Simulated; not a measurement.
# GaV4H8, r2SCAN: a self-consistent calculation at fixed positions

Program: an electronic-structure code (development build), plane waves with its own PAW datasets. The cell is a known structure type with other elements put in, then strained and with its atoms displaced. It was generated, and needn't be a real material.

## Input

Lengths are in Å, energies in eV and positions fractional. Keys for the starting density, mixing and convergence are left out.

```yaml
crystal:
  lattice:
    - [2.749486, 4.772606, 0.10468]
    - [-2.67443, 4.729272, 0.059485]
    - [0.012166, -3.08931, 4.426699]
  atoms:
    - { symbol: Ga, position: [0.024163, 0.003932, 0.051301] }
    - { symbol: V, position: [0.420988, 0.411005, 0.59176] }
    - { symbol: V, position: [0.785098, 0.421198, 0.607903] }
    - { symbol: V, position: [0.405517, 0.79523, 0.597789] }
    - { symbol: H, position: [0.177017, 0.077948, 0.404483] }
    - { symbol: H, position: [0.155213, 0.118375, 0.837112] }
    - { symbol: H, position: [0.62085, 0.165313, 0.879275] }
    - { symbol: H, position: [0.136121, 0.603371, 0.906148] }
    - { symbol: V, position: [0.436684, 0.385273, 0.172632] }
    - { symbol: H, position: [0.697705, 0.604192, 0.396962] }
    - { symbol: H, position: [0.153945, 0.581254, 0.348218] }
    - { symbol: H, position: [0.637164, 0.117928, 0.380329] }
    - { symbol: H, position: [0.593142, 0.637167, 0.871873] }
kpoints:
  mp_grid: { grid: [4, 4, 4], shift: [0.0, 0.0, 0.5] }
magnetization:
  spin_polarized: false
scf:
  occupations: { method: fermi_dirac, width: 0.01 }
  lower_state_search: "off"
hamiltonian:
  pseudopotentials: { kind: paw }
  xc: r2scan
basis:
  ecutwfc: 500
```

## Result

- Free energy: -15579.9582 eV per cell, -1198.4583 eV per atom (its zero depends on the PAW datasets)
- Energy extrapolated to zero smearing: -15579.9569 eV per cell
- Valence electrons: 73
- k-points at the start of the run: 32
- Spin: not polarised

Electrons near each atom are the smooth valence density's integral over a sphere (radii in Å: Ga 1.40, V 1.40, H 0.66). The spheres may overlap, only waves up to 11 Å⁻¹ are summed, and the values aren't ionic charges.

| Atom | Electrons |
|---|---|
| Ga 1 | 12.06 |
| V 2 | 13.76 |
| V 3 | 13.64 |
| V 4 | 13.48 |
| H 5 | 0.72 |
| H 6 | 0.65 |
| H 7 | 0.68 |
| H 8 | 0.68 |
| V 9 | 12.95 |
| H 10 | 0.74 |
| H 11 | 0.77 |
| H 12 | 0.75 |
| H 13 | 0.80 |

Long-wave Fourier components of the smooth valence density, as its integral over the cell times exp(-iG·r), in electrons:

| h k l | d, Å | Re | Im |
|---|---|---|---|
| 1 0 0 | 4.515 | -15.1 | -6.48 |
| 0 0 1 | 4.479 | -10.7 | 5.61 |
| 1 1 -1 | 4.429 | -12.2 | 12.0 |
| 0 1 0 | 4.422 | -12.6 | -7.66 |
| 1 1 0 | 3.942 | 24.9 | -3.25 |
| 0 1 -1 | 3.834 | 22.6 | 2.04 |
| 1 0 -1 | 3.817 | 21.4 | 1.02 |
| 1 0 1 | 2.782 | 11.4 | -5.22 |
| 2 1 -1 | 2.752 | 13.7 | -1.89 |
| 0 1 1 | 2.732 | 10.2 | -6.35 |
| 1 2 -1 | 2.716 | 13.3 | 0.17 |
| 1 -1 0 | 2.711 | 12.7 | -5.40 |
| 1 1 -2 | 2.699 | 11.1 | 9.38 |
| 2 1 0 | 2.386 | 7.98 | -11.5 |

This state isn't known to be the ground state.
